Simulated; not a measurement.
# B8Ir12Ru4, r2SCAN: a self-consistent calculation at fixed positions

Program: an electronic-structure code (development build), plane waves with its own PAW datasets. The cell is disordered. It was generated, and needn't be a real material.

## Input

Lengths are in Å, energies in eV and positions fractional. Keys for the starting density, mixing and convergence are left out.

```yaml
crystal:
  lattice:
    - [6.964642, -1.153826, 1.086516]
    - [-0.145302, 7.358549, -2.097793]
    - [0.205724, -0.621039, 6.135547]
  atoms:
    - { symbol: B, position: [0.837677, 0.620425, 0.417239] }
    - { symbol: B, position: [0.97487, 0.920121, 0.538213] }
    - { symbol: B, position: [0.543641, 0.878554, 0.12592] }
    - { symbol: B, position: [0.382791, 0.546674, 0.958619] }
    - { symbol: B, position: [0.346412, 0.874925, 0.521183] }
    - { symbol: B, position: [0.000771, 0.478259, 0.107379] }
    - { symbol: B, position: [0.345097, 0.671017, 0.771394] }
    - { symbol: B, position: [0.856788, 0.795411, 0.267617] }
    - { symbol: Ir, position: [0.176619, 0.784794, 0.23268] }
    - { symbol: Ir, position: [0.84674, 0.948101, 0.998528] }
    - { symbol: Ir, position: [0.831932, 0.379335, 0.586492] }
    - { symbol: Ir, position: [0.893537, 0.191263, 0.810218] }
    - { symbol: Ir, position: [0.517366, 0.656762, 0.280604] }
    - { symbol: Ir, position: [0.702915, 0.26595, 0.213852] }
    - { symbol: Ir, position: [0.579614, 0.964655, 0.737915] }
    - { symbol: Ir, position: [0.97519, 0.647177, 0.904421] }
    - { symbol: Ir, position: [0.64751, 0.656627, 0.751754] }
    - { symbol: Ir, position: [0.468101, 0.159159, 0.518654] }
    - { symbol: Ir, position: [0.229829, 0.935202, 0.922305] }
    - { symbol: Ir, position: [0.16087, 0.60374, 0.498172] }
    - { symbol: Ru, position: [0.207632, 0.371639, 0.675534] }
    - { symbol: Ru, position: [0.203696, 0.281353, 0.037878] }
    - { symbol: Ru, position: [0.57256, 0.344931, 0.922807] }
    - { symbol: Ru, position: [0.035839, 0.119042, 0.341136] }
kpoints:
  mp_grid: { grid: [3, 3, 3], shift: [0.5, 0.0, 0.5] }
magnetization:
  spin_polarized: false
scf:
  occupations: { method: fermi_dirac, width: 0.0295 }
  lower_state_search: "off"
hamiltonian:
  pseudopotentials: { kind: paw }
  xc: r2scan
basis:
  ecutwfc: 500
```

## Result

- Free energy: -168185.2625 eV per cell, -7007.7193 eV per atom (its zero depends on the PAW datasets)
- Energy extrapolated to zero smearing: -168185.2331 eV per cell
- Valence electrons: 292
- k-points at the start of the run: 14
- Spin: not polarised

Electrons near each atom are the smooth valence density's integral over a sphere (radii in Å: B 1.15, Ir 1.40, Ru 1.40). The spheres may overlap, only waves up to 11 Å⁻¹ are summed, and the values aren't ionic charges.

| Atom | Electrons |
|---|---|
| B 1 | 2.79 |
| B 2 | 2.80 |
| B 3 | 2.63 |
| B 4 | 3.15 |
| B 5 | 3.20 |
| B 6 | 2.86 |
| B 7 | 3.19 |
| B 8 | 3.04 |
| Ir 9 | 16.57 |
| Ir 10 | 16.52 |
| Ir 11 | 16.59 |
| Ir 12 | 16.59 |
| Ir 13 | 16.16 |
| Ir 14 | 16.25 |
| Ir 15 | 16.28 |
| Ir 16 | 16.70 |
| Ir 17 | 16.46 |
| Ir 18 | 16.11 |
| Ir 19 | 16.42 |
| Ir 20 | 16.45 |
| Ru 21 | 15.59 |
| Ru 22 | 15.37 |
| Ru 23 | 15.53 |
| Ru 24 | 15.45 |

Long-wave Fourier components of the smooth valence density, as its integral over the cell times exp(-iG·r), in electrons:

| h k l | d, Å | Re | Im |
|---|---|---|---|
| 0 1 0 | 7.024 | -2.16 | -11.4 |
| 1 0 0 | 6.913 | 12.7 | 3.29 |
| 0 0 1 | 5.682 | 15.4 | 24.7 |
| 0 1 -1 | 5.413 | 6.40 | 11.9 |
| 1 -1 0 | 5.361 | -15.2 | 3.43 |
| 1 -1 1 | 4.886 | 18.4 | -14.1 |
| 1 0 1 | 4.706 | -6.28 | 2.05 |
| 1 1 0 | 4.583 | 15.6 | -0.69 |
| 1 0 -1 | 4.129 | 23.3 | 12.5 |
| 1 1 -1 | 3.829 | 13.7 | 43.0 |
| 0 1 1 | 3.825 | 23.8 | -0.56 |
| 0 2 -1 | 3.585 | 9.18 | 4.77 |
| 1 -2 1 | 3.554 | -25.6 | -4.94 |
| 0 2 0 | 3.512 | -27.8 | -5.99 |

This state isn't known to be the ground state.
